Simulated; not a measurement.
# W2Mg, r2SCAN: a self-consistent calculation at fixed positions

Program: an electronic-structure code (development build), plane waves with its own PAW datasets. The cell is a crystal's, with a point defect. It was generated, and needn't be a real material.

## Input

Lengths are in Å, energies in eV and positions fractional. Keys for the starting density, mixing and convergence are left out.

```yaml
crystal:
  lattice:
    - [4.753128, -0.062593, 0.012093]
    - [-0.0757, 5.818211, 0.086527]
    - [0.041496, 0.074834, 4.805828]
  atoms:
    - { symbol: W, position: [0.039324, 0.117219, 0.188141] }
    - { symbol: W, position: [0.043387, 0.783536, 0.796116] }
    - { symbol: Mg, position: [0.526973, 0.726087, 0.328841] }
kpoints:
  mp_grid: { grid: [4, 3, 4], shift: [0.0, 0.5, 0.5] }
magnetization:
  spin_polarized: false
scf:
  occupations: { method: fermi_dirac }
  lower_state_search: "off"
hamiltonian:
  pseudopotentials: { kind: paw }
  xc: r2scan
basis:
  ecutwfc: 500
```

## Result

- Free energy: -22708.6903 eV per cell, -7569.5634 eV per atom (its zero depends on the PAW datasets)
- Energy extrapolated to zero smearing: -22708.5967 eV per cell
- Valence electrons: 38
- k-points at the start of the run: 24
- Spin: not polarised

Electrons near each atom are the smooth valence density's integral over a sphere (radii in Å: W 1.40, Mg 1.40). The spheres may overlap, only waves up to 11 Å⁻¹ are summed, and the values aren't ionic charges.

| Atom | Electrons |
|---|---|
| W 1 | 11.83 |
| W 2 | 11.84 |
| Mg 3 | 8.62 |

Long-wave Fourier components of the smooth valence density, as its integral over the cell times exp(-iG·r), in electrons:

| h k l | d, Å | Re | Im |
|---|---|---|---|
| 0 1 0 | 5.815 | 9.88 | 12.3 |
| 0 0 1 | 4.804 | 3.14 | -6.88 |
| 1 0 0 | 4.752 | 12.0 | -4.00 |
| 0 1 1 | 3.760 | -3.39 | -6.69 |
| 1 -1 0 | 3.728 | 9.83 | 2.37 |
| 0 1 -1 | 3.649 | 10.3 | -0.07 |
| 1 1 0 | 3.632 | 8.94 | -6.99 |
| 1 0 1 | 3.398 | 10.1 | 4.49 |
| 1 0 -1 | 3.359 | 7.40 | -8.44 |
| 1 -1 -1 | 2.960 | -14.3 | 4.08 |
| 1 1 1 | 2.938 | -14.8 | 2.57 |
| 1 -1 1 | 2.930 | 16.8 | -11.9 |
| 0 2 0 | 2.907 | -12.0 | -5.94 |
| 1 1 -1 | 2.859 | 19.5 | 3.14 |

This state isn't known to be the ground state.
